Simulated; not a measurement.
# Pd5I2Al, PBE: a self-consistent calculation at fixed positions

Program: an electronic-structure code (development build), plane waves with its own PAW datasets. The cell is strained, with displaced atoms. It was generated, and needn't be a real material.

## Input

Lengths are in Å, energies in eV and positions fractional. Keys for the starting density, mixing and convergence are left out.

```yaml
crystal:
  lattice:
    - [-0.003238, 3.960144, -0.004034]
    - [3.971337, -0.003238, 0.016199]
    - [1.944952, 1.98819, -9.531231]
  atoms:
    - { symbol: Pd, position: [0.0016, 0.972646, 0.996439] }
    - { symbol: I, position: [0.148552, 0.244369, 0.629949] }
    - { symbol: I, position: [0.804506, 0.788513, 0.366639] }
    - { symbol: Pd, position: [0.605437, 0.120887, 0.803775] }
    - { symbol: Pd, position: [0.084003, 0.619065, 0.835419] }
    - { symbol: Pd, position: [0.35176, 0.889639, 0.205842] }
    - { symbol: Pd, position: [0.886383, 0.402415, 0.186883] }
    - { symbol: Al, position: [0.514286, 0.465143, 0.024371] }
kpoints:
  mp_grid: { grid: [5, 5, 2], shift: [0.5, 0.5, 0.0] }
magnetization:
  spin_polarized: false
scf:
  occupations: { method: fermi_dirac }
  lower_state_search: "off"
hamiltonian:
  pseudopotentials: { kind: paw }
  xc: pbe
basis:
  ecutwfc: 420
```

## Result

- Free energy: -50428.9728 eV per cell, -6303.6216 eV per atom (its zero depends on the PAW datasets)
- Energy extrapolated to zero smearing: -50428.9134 eV per cell
- Valence electrons: 127
- k-points at the start of the run: 26
- Spin: not polarised

Electrons near each atom are the smooth valence density's integral over a sphere (radii in Å: Pd 1.40, I 1.40, Al 1.40). The spheres may overlap, only waves up to 11 Å⁻¹ are summed, and the values aren't ionic charges.

| Atom | Electrons |
|---|---|
| Pd 1 | 17.65 |
| I 2 | 15.22 |
| I 3 | 15.33 |
| Pd 4 | 17.50 |
| Pd 5 | 17.58 |
| Pd 6 | 17.64 |
| Pd 7 | 17.63 |
| Al 8 | 2.35 |

Long-wave Fourier components of the smooth valence density, as its integral over the cell times exp(-iG·r), in electrons:

| h k l | d, Å | Re | Im |
|---|---|---|---|
| 0 0 1 | 9.537 | 23.9 | -1.61 |
| 0 0 2 | 4.769 | -27.9 | 4.09 |
| 0 1 0 | 3.894 | 15.0 | 2.53 |
| 0 1 1 | 3.881 | 26.4 | 3.09 |
| 1 0 1 | 3.879 | 20.4 | -0.26 |
| 1 0 0 | 3.876 | 27.1 | 1.16 |
| 0 1 -1 | 3.381 | -11.2 | 3.73 |
| 1 0 2 | 3.365 | -4.39 | -2.37 |
| 1 0 -1 | 3.358 | -1.25 | -2.00 |
| 0 1 2 | 3.356 | -17.0 | 5.33 |
| 0 0 3 | 3.179 | -13.4 | 7.85 |
| 1 -1 0 | 2.806 | -15.0 | -4.91 |
| 1 1 1 | 2.802 | -13.1 | 2.46 |
| 0 1 -2 | 2.762 | 28.0 | -0.11 |

This state isn't known to be the ground state.
